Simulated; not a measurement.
# BrO2H2, r2SCAN: a self-consistent calculation at fixed positions

Program: an electronic-structure code (development build), plane waves with its own PAW datasets. The system is an isolated atom, molecule or cluster in a periodic box.

## Input

Lengths are in Å, energies in eV and positions fractional. Keys for the starting density, mixing and convergence are left out.

```yaml
crystal:
  lattice:
    - [13.477806, 0.0, 0.0]
    - [0.0, 13.477806, 0.0]
    - [0.0, 0.0, 13.477806]
  atoms:
    - { symbol: Br, position: [0.5, 0.5, 0.5] }
    - { symbol: O, position: [0.604416833, 0.5, 0.572437144] }
    - { symbol: H, position: [0.592194838, 0.5, 0.643424018] }
    - { symbol: O, position: [0.395583167, 0.5, 0.572437144] }
    - { symbol: H, position: [0.407805162, 0.5, 0.643424018] }
kpoints:
  mp_grid: { grid: [1, 1, 1], shift: [0.0, 0.0, 0.0] }
magnetization:
  spin_polarized: false
scf:
  occupations: { method: fermi_dirac, width: 0.0295 }
  lower_state_search: "off"
hamiltonian:
  pseudopotentials: { kind: paw }
  xc: r2scan
basis:
  ecutwfc: 500
```

## Result

- Free energy: -3954.0939 eV per cell, -790.8188 eV per atom (its zero depends on the PAW datasets)
- Energy extrapolated to zero smearing: -3954.0628 eV per cell
- Valence electrons: 21
- k-points at the start of the run: 1
- Spin: not polarised

Electrons near each atom are the smooth valence density's integral over a sphere (radii in Å: Br 1.40, O 0.95, H 0.66). The spheres may overlap, only waves up to 11 Å⁻¹ are summed, and the values aren't ionic charges.

| Atom | Electrons |
|---|---|
| Br 1 | 7.20 |
| O 2 | 5.92 |
| H 3 | 1.04 |
| O 4 | 5.92 |
| H 5 | 1.04 |

Long-wave Fourier components of the smooth valence density, as its integral over the cell times exp(-iG·r), in electrons:

| h k l | d, Å | Re | Im |
|---|---|---|---|
| 0 0 1 | 13.478 | -18.6 | 6.56 |
| 0 1 0 | 13.478 | -20.4 | 0.00 |
| 1 0 0 | 13.478 | -17.5 | 0.00 |
| 0 1 1 | 9.530 | 18.1 | -6.44 |
| 0 1 -1 | 9.530 | 18.1 | 6.44 |
| 1 0 1 | 9.530 | 15.6 | -5.13 |
| 1 0 -1 | 9.530 | 15.6 | 5.13 |
| 1 1 0 | 9.530 | 17.0 | 0.00 |
| 1 -1 0 | 9.530 | 17.0 | 0.00 |
| 1 1 1 | 7.781 | -15.2 | 5.03 |
| 1 1 -1 | 7.781 | -15.2 | -5.03 |
| 1 -1 1 | 7.781 | -15.2 | 5.03 |
| 1 -1 -1 | 7.781 | -15.2 | -5.03 |
| 0 0 2 | 6.739 | 12.6 | -10.6 |

This state isn't known to be the ground state.
